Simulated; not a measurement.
# ErB, r2SCAN: a self-consistent calculation at fixed positions

Program: an electronic-structure code (development build), plane waves with its own PAW datasets. The cell is a known structure type with other elements put in, at an estimated volume. It was generated, and needn't be a real material.

## Input

Lengths are in Å, energies in eV and positions fractional. Keys for the starting density, mixing and convergence are left out.

```yaml
crystal:
  lattice:
    - [0.0, 2.425176, 2.425176]
    - [2.425176, 0.0, 2.425176]
    - [2.425176, 2.425176, 0.0]
  atoms:
    - { symbol: Er, position: [0.0, 0.0, 0.0] }
    - { symbol: B, position: [0.5, 0.5, 0.5] }
kpoints:
  mp_grid: { grid: [6, 6, 6], shift: [0.0, 0.0, 0.0] }
magnetization:
  spin_polarized: false
scf:
  occupations: { method: gaussian, width: 0.0115 }
  lower_state_search: standard
hamiltonian:
  pseudopotentials: { kind: paw }
  xc: r2scan
basis:
  ecutwfc: 500
```

## Result

- Free energy: -12251.5522 eV per cell, -6125.7761 eV per atom (its zero depends on the PAW datasets)
- Energy extrapolated to zero smearing: -12251.5515 eV per cell
- Valence electrons: 25
- k-points at the start of the run: 112 (the crystal's symmetry wasn't imposed)
- Spin: not polarised

Electrons near each atom are the smooth valence density's integral over a sphere (radii in Å: Er 1.40, B 1.15). The spheres may overlap, only waves up to 11 Å⁻¹ are summed, and the values aren't ionic charges.

| Atom | Electrons |
|---|---|
| Er 1 | 20.37 |
| B 2 | 2.82 |

Long-wave Fourier components of the smooth valence density, as its integral over the cell times exp(-iG·r), in electrons:

| h k l | d, Å | Re | Im |
|---|---|---|---|
| 0 0 1 | 2.800 | 12.6 | 0.00 |
| 0 1 0 | 2.800 | 12.6 | 0.00 |
| 1 0 0 | 2.800 | 12.6 | 0.00 |
| 1 1 1 | 2.800 | 12.6 | 0.00 |
| 0 1 1 | 2.425 | 13.2 | 0.00 |
| 1 0 1 | 2.425 | 13.2 | 0.00 |
| 1 1 0 | 2.425 | 13.2 | 0.00 |
| 0 1 -1 | 1.715 | 8.49 | 0.00 |
| 1 0 -1 | 1.715 | 8.46 | 0.00 |
| 1 1 2 | 1.715 | 8.46 | 0.00 |
| 1 2 1 | 1.715 | 8.49 | 0.00 |
| 1 -1 0 | 1.715 | 8.49 | 0.00 |
| 2 1 1 | 1.715 | 8.46 | 0.00 |
| 0 1 2 | 1.462 | 6.29 | 0.00 |

This state isn't known to be the ground state.
